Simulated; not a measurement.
# Pt2Ir2, PBE with spin-orbit coupling: a self-consistent calculation at fixed positions

Program: an electronic-structure code (development build), plane waves with its own PAW datasets. The cell is a known structure type with other elements put in, then strained and with its atoms displaced. It was generated, and needn't be a real material.

## Input

Lengths are in Å, energies in eV and positions fractional. Keys for the starting density, mixing and convergence are left out.

```yaml
crystal:
  lattice:
    - [1.883921, 3.281672, 0.013865]
    - [-1.90085, 3.291446, 0.004169]
    - [0.011717, 0.012582, 4.603088]
  atoms:
    - { symbol: Pt, position: [0.000209, 0.99354, 0.98398] }
    - { symbol: Pt, position: [0.999432, 0.009206, 0.493757] }
    - { symbol: Ir, position: [0.336447, 0.332347, 0.23601] }
    - { symbol: Ir, position: [0.659306, 0.674529, 0.746959] }
kpoints:
  mp_grid: { grid: [6, 6, 4], shift: [0.0, 0.5, 0.5] }
magnetization:
  noncollinear: true
  spin_orbit: true
scf:
  occupations: { method: fermi_dirac }
hamiltonian:
  pseudopotentials: { kind: paw_fr }
  xc: pbe
basis:
  ecutwfc: 420
```

## Result

- Free energy: -49043.4281 eV per cell, -12260.8570 eV per atom (its zero depends on the PAW datasets)
- Energy extrapolated to zero smearing: -49043.3669 eV per cell
- Valence electrons: 70
- k-points at the start of the run: 72
- Spin: spinor wavefunctions, with every site's spin moment under 0.01 μB

Electrons near each atom are the smooth valence density's integral over a sphere (radii in Å: Pt 1.40, Ir 1.40). The spheres may overlap, only waves up to 11 Å⁻¹ are summed, and the values aren't ionic charges.

| Atom | Electrons |
|---|---|
| Pt 1 | 18.24 |
| Pt 2 | 18.15 |
| Ir 3 | 16.44 |
| Ir 4 | 16.52 |

Long-wave Fourier components of the smooth valence density, as its integral over the cell times exp(-iG·r), in electrons:

| h k l | d, Å | Re | Im |
|---|---|---|---|
| 0 0 1 | 4.603 | 0.85 | 0.92 |
| 0 1 0 | 3.287 | 13.0 | 0.02 |
| 1 1 0 | 3.287 | 12.6 | -0.09 |
| 1 0 0 | 3.272 | 11.9 | -0.12 |
| 1 1 1 | 2.682 | 14.8 | 2.17 |
| 0 1 -1 | 2.677 | 15.1 | -0.78 |
| 1 0 1 | 2.676 | -15.2 | -0.47 |
| 0 1 1 | 2.673 | -15.8 | 1.04 |
| 1 1 -1 | 2.668 | -15.4 | 1.26 |
| 1 0 -1 | 2.658 | 14.4 | -1.21 |
| 0 0 2 | 2.301 | 1.51 | 0.69 |
| 1 2 0 | 1.900 | 21.9 | -0.49 |
| 1 -1 0 | 1.892 | 21.7 | 0.47 |
| 2 1 0 | 1.892 | 21.7 | -0.02 |

This state isn't known to be the ground state.
